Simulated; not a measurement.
# Se4TiZr, r2SCAN +U: a self-consistent calculation at fixed positions

Program: an electronic-structure code (development build), plane waves with its own PAW datasets. The cell is strained, with displaced atoms. It was generated, and needn't be a real material.

## Input

Lengths are in Å, energies in eV and positions fractional. Keys for the starting density, mixing and convergence are left out.

```yaml
crystal:
  lattice:
    - [6.007468, -0.160189, 0.021676]
    - [-0.09635, 3.515623, 0.033888]
    - [0.022031, 0.057266, 6.223698]
  atoms:
    - { symbol: Se, position: [0.216398, 0.982322, 0.312897] }
    - { symbol: Se, position: [0.763064, 0.986374, 0.69521] }
    - { symbol: Ti, position: [0.995051, 0.983748, 0.002155] }
    - { symbol: Se, position: [0.269157, 0.56676, 0.843252] }
    - { symbol: Se, position: [0.742771, 0.536972, 0.196207] }
    - { symbol: Zr, position: [0.997063, 0.530318, 0.498987] }
kpoints:
  mp_grid: { grid: [3, 5, 3], shift: [0.0, 0.0, 0.0] }
magnetization:
  spin_polarized: false
scf:
  occupations: { method: fermi_dirac }
hamiltonian:
  pseudopotentials: { kind: paw }
  xc: r2scan
  hubbard:
    projectors: all-electron-ortho-atomic
    sites: [{ species: Ti, l: d, u_eff: 6.47 }]
    double_counting: amf
basis:
  ecutwfc: 500
```

## Result

- Free energy: -28619.1913 eV per cell, -4769.8652 eV per atom (its zero depends on the PAW datasets)
- Energy extrapolated to zero smearing: -28619.1890 eV per cell
- Valence electrons: 88
- k-points at the start of the run: 23
- Spin: not polarised

Electrons near each atom are the smooth valence density's integral over a sphere (radii in Å: Se 1.40, Ti 1.40, Zr 1.40). The spheres may overlap, only waves up to 11 Å⁻¹ are summed, and the values aren't ionic charges.

| Atom | Electrons |
|---|---|
| Se 1 | 15.48 |
| Se 2 | 15.34 |
| Ti 3 | 11.14 |
| Se 4 | 15.10 |
| Se 5 | 15.26 |
| Zr 6 | 10.44 |

Eigenvalues of the Hubbard occupation matrices (for one spin):

- Ti 3 3d: 0.12 0.13 0.15 0.46 0.50

Long-wave Fourier components of the smooth valence density, as its integral over the cell times exp(-iG·r), in electrons:

| h k l | d, Å | Re | Im |
|---|---|---|---|
| 0 0 1 | 6.223 | 2.89 | -1.52 |
| 1 0 0 | 6.001 | 21.7 | 0.86 |
| 1 0 1 | 4.337 | -2.58 | -4.67 |
| 1 0 -1 | 4.303 | -0.69 | 0.23 |
| 0 1 0 | 3.511 | 2.51 | 12.2 |
| 0 0 2 | 3.111 | -16.0 | 4.04 |
| 1 -1 0 | 3.105 | 4.21 | -2.10 |
| 0 1 1 | 3.083 | -4.95 | 4.07 |
| 0 1 -1 | 3.033 | -2.85 | 0.20 |
| 2 0 0 | 3.000 | -29.0 | -0.40 |
| 1 1 0 | 2.962 | 8.38 | 1.26 |
| 1 -1 -1 | 2.792 | 47.4 | 7.98 |
| 1 0 2 | 2.771 | 40.3 | -4.53 |
| 1 -1 1 | 2.764 | -26.5 | -1.26 |

This state isn't known to be the ground state.
